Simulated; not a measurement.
# LiSe, a composed functional: a self-consistent calculation at fixed positions

Program: an electronic-structure code (development build), plane waves with its own PAW datasets. The cell is a known structure type with other elements put in, then strained and with its atoms displaced. It was generated, and needn't be a real material.

## Input

Lengths are in Å, energies in eV and positions fractional. Keys for the starting density, mixing and convergence are left out.

```yaml
crystal:
  lattice:
    - [0.039572, 2.572978, 2.584738]
    - [2.61194, 0.011811, 2.612499]
    - [2.607974, 2.596772, 0.015778]
  atoms:
    - { symbol: Li, position: [0.509487, 0.542575, 0.480738] }
    - { symbol: Se, position: [0.989831, 0.08028, 0.911671] }
kpoints:
  mp_grid: { grid: [6, 6, 6], shift: [0.5, 0.5, 0.0] }
magnetization:
  spin_polarized: false
scf:
  occupations: { method: fermi_dirac, width: 0.1121 }
  lower_state_search: "off"
hamiltonian:
  pseudopotentials: { kind: paw }
  xc: { exchange: r2scan, correlation: pbesol }
basis:
  ecutwfc: 500
```

## Result

- Free energy: -5690.8808 eV per cell, -2845.4404 eV per atom (its zero depends on the PAW datasets)
- Energy extrapolated to zero smearing: -5690.8472 eV per cell
- Valence electrons: 19
- k-points at the start of the run: 108
- Spin: not polarised

Electrons near each atom are the smooth valence density's integral over a sphere (radii in Å: Li 1.40, Se 1.40). The spheres may overlap, only waves up to 11 Å⁻¹ are summed, and the values aren't ionic charges.

| Atom | Electrons |
|---|---|
| Li 1 | 2.97 |
| Se 2 | 14.91 |

Long-wave Fourier components of the smooth valence density, as its integral over the cell times exp(-iG·r), in electrons:

| h k l | d, Å | Re | Im |
|---|---|---|---|
| 1 1 1 | 3.013 | 9.03 | 1.65 |
| 0 1 0 | 2.994 | 7.73 | -4.78 |
| 0 0 1 | 2.988 | 7.40 | 5.53 |
| 1 0 0 | 2.952 | 8.93 | 0.81 |
| 1 1 0 | 2.590 | 10.5 | -4.72 |
| 0 1 1 | 2.590 | 11.4 | 0.24 |
| 1 0 1 | 2.579 | 9.60 | 5.73 |
| 1 2 1 | 1.847 | 7.86 | -3.36 |
| 1 1 2 | 1.840 | 6.98 | 4.28 |
| 0 1 -1 | 1.832 | 4.77 | -6.70 |
| 2 1 1 | 1.823 | 8.28 | 0.88 |
| 1 0 -1 | 1.816 | 7.59 | -3.57 |
| 1 -1 0 | 1.815 | 7.27 | 4.06 |
| 1 2 2 | 1.574 | 4.66 | 1.43 |

This state isn't known to be the ground state.
